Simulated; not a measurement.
# TbRh2Si2, r2SCAN: a self-consistent calculation at fixed positions

Program: an electronic-structure code (development build), plane waves with its own PAW datasets. The cell is strained, with displaced atoms. It was generated, and needn't be a real material.

## Input

Lengths are in Å, energies in eV and positions fractional. Keys for the starting density, mixing and convergence are left out.

```yaml
crystal:
  lattice:
    - [-0.005636, 4.048333, 0.010068]
    - [4.049948, -0.005636, -0.00237]
    - [2.025082, 2.008919, -4.9925]
  atoms:
    - { symbol: Tb, position: [0.015377, 0.976406, 0.041125], spin: 6.0 }
    - { symbol: Rh, position: [0.70599, 0.277816, 0.451317], spin: 1.0 }
    - { symbol: Rh, position: [0.17932, 0.826977, 0.448297], spin: 1.0 }
    - { symbol: Si, position: [0.379165, 0.344332, 0.221225] }
    - { symbol: Si, position: [0.644481, 0.582484, 0.757973] }
kpoints:
  mp_grid: { grid: [5, 5, 4], shift: [0.5, 0.0, 0.5] }
magnetization:
  spin_polarized: true
scf:
  occupations: { method: fermi_dirac, width: 0.0416 }
hamiltonian:
  pseudopotentials: { kind: paw }
  xc: r2scan
basis:
  ecutwfc: 500
```

## Result

- Free energy: -24068.4379 eV per cell, -4813.6876 eV per atom (its zero depends on the PAW datasets)
- Energy extrapolated to zero smearing: -24068.4327 eV per cell
- Valence electrons: 61
- k-points at the start of the run: 50
- Spin: collinear
- Total spin moment of the cell: about 6.1 μB

Electrons near each atom are the smooth valence density's integral over a sphere (radii in Å: Tb 1.40, Rh 1.40, Si 1.40). The spheres may overlap, only waves up to 11 Å⁻¹ are summed, and the values aren't ionic charges. The spin moments are the program's own, from other spheres that don't overlap.

| Atom | Electrons | Spin moment, μB |
|---|---|---|
| Tb 1 | 16.90 | 5.96 |
| Rh 2 | 16.67 | 0.00 |
| Rh 3 | 16.91 | 0.00 |
| Si 4 | 4.79 | -0.01 |
| Si 5 | 3.77 | -0.01 |

Long-wave Fourier components of the smooth valence density, as its integral over the cell times exp(-iG·r), in electrons:

| h k l | d, Å | Re | Im |
|---|---|---|---|
| 0 0 1 | 4.996 | -11.7 | -12.8 |
| 1 0 0 | 3.759 | 12.9 | -0.41 |
| 0 1 1 | 3.755 | 7.02 | -2.24 |
| 0 1 0 | 3.752 | 14.4 | 0.08 |
| 1 0 1 | 3.746 | 7.79 | -6.12 |
| 1 -1 0 | 2.867 | -2.90 | -16.2 |
| 1 1 1 | 2.859 | -6.76 | -8.87 |
| 1 0 -1 | 2.578 | 9.37 | 1.45 |
| 0 1 2 | 2.574 | 12.4 | -2.61 |
| 0 1 -1 | 2.571 | 7.51 | 5.95 |
| 1 0 2 | 2.566 | 9.79 | -4.18 |
| 0 0 2 | 2.498 | 21.8 | 5.63 |
| 1 -1 -1 | 2.491 | 26.0 | 6.57 |
| 1 1 0 | 2.485 | 27.4 | 1.06 |

This state isn't known to be the ground state. An open f shell has many self-consistent states, and a run often ends in a higher one.
